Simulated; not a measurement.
# Pd4Ga4, HSE06: a self-consistent calculation at fixed positions

Program: an electronic-structure code (development build), plane waves with its own PAW datasets. The cell is a known structure type with other elements put in, at an estimated volume. It was generated, and needn't be a real material.

## Input

Lengths are in Å, energies in eV and positions fractional. Keys for the starting density, mixing and convergence are left out.

```yaml
crystal:
  lattice:
    - [6.086679, 0.0, 0.0]
    - [0.0, 5.962986, 0.0]
    - [0.0, 0.0, 3.255046]
  atoms:
    - { symbol: Pd, position: [0.184, 0.01, 0.25] }
    - { symbol: Pd, position: [0.816, 0.99, 0.75] }
    - { symbol: Pd, position: [0.684, 0.49, 0.75] }
    - { symbol: Pd, position: [0.316, 0.51, 0.25] }
    - { symbol: Ga, position: [0.59, 0.195, 0.25] }
    - { symbol: Ga, position: [0.41, 0.805, 0.75] }
    - { symbol: Ga, position: [0.09, 0.305, 0.75] }
    - { symbol: Ga, position: [0.91, 0.695, 0.25] }
kpoints:
  mp_grid: { grid: [2, 2, 4], shift: [0, 0, 0] }
magnetization:
  spin_polarized: false
scf:
  occupations: { method: fermi_dirac }
hamiltonian:
  pseudopotentials: { kind: paw }
  xc: hse06
basis:
  ecutwfc: 420
```

## Result

The hybrid ran on the mesh above. Its free energy and density were then corrected to a 3×3×6 mesh, by adding the change that a PBE run showed between the two meshes.

- Free energy: -43039.7424 eV per cell, -5379.9678 eV per atom (its zero depends on the PAW datasets)
- Valence electrons: 124
- k-points at the start of the run: 12
- Spin: not polarised

Electrons near each atom are the smooth valence density's integral over a sphere (radii in Å: Pd 1.40, Ga 1.40). The spheres may overlap, only waves up to 11 Å⁻¹ are summed, and the values aren't ionic charges.

| Atom | Electrons |
|---|---|
| Pd 1 | 17.66 |
| Pd 2 | 17.66 |
| Pd 3 | 17.66 |
| Pd 4 | 17.66 |
| Ga 5 | 12.34 |
| Ga 6 | 12.34 |
| Ga 7 | 12.34 |
| Ga 8 | 12.34 |

Long-wave Fourier components of the smooth valence density, as the integral over the cell of the density times exp(-iG·r), in electrons:

| h k l | d, Å | Re | Im |
|---|---|---|---|
| 1 1 0 | 4.260 | 11.0 | 0.00 |
| 1 -1 0 | 4.260 | 11.0 | 0.00 |
| 2 0 0 | 3.043 | -16.4 | 0.00 |
| 0 2 0 | 2.982 | 18.2 | 0.00 |
| 1 0 1 | 2.870 | -22.3 | 0.00 |
| 1 0 -1 | 2.870 | 22.3 | 0.00 |
| 2 1 0 | 2.711 | -31.1 | 0.00 |
| 2 -1 0 | 2.711 | 31.1 | 0.00 |
| 1 2 0 | 2.678 | 6.77 | 0.00 |
| 1 -2 0 | 2.678 | -6.77 | 0.00 |
| 1 1 1 | 2.586 | 25.3 | 0.00 |
| 1 1 -1 | 2.586 | -25.3 | 0.00 |
| 1 -1 1 | 2.586 | -25.3 | 0.00 |
| 1 -1 -1 | 2.586 | 25.3 | 0.00 |

This state isn't known to be the ground state.
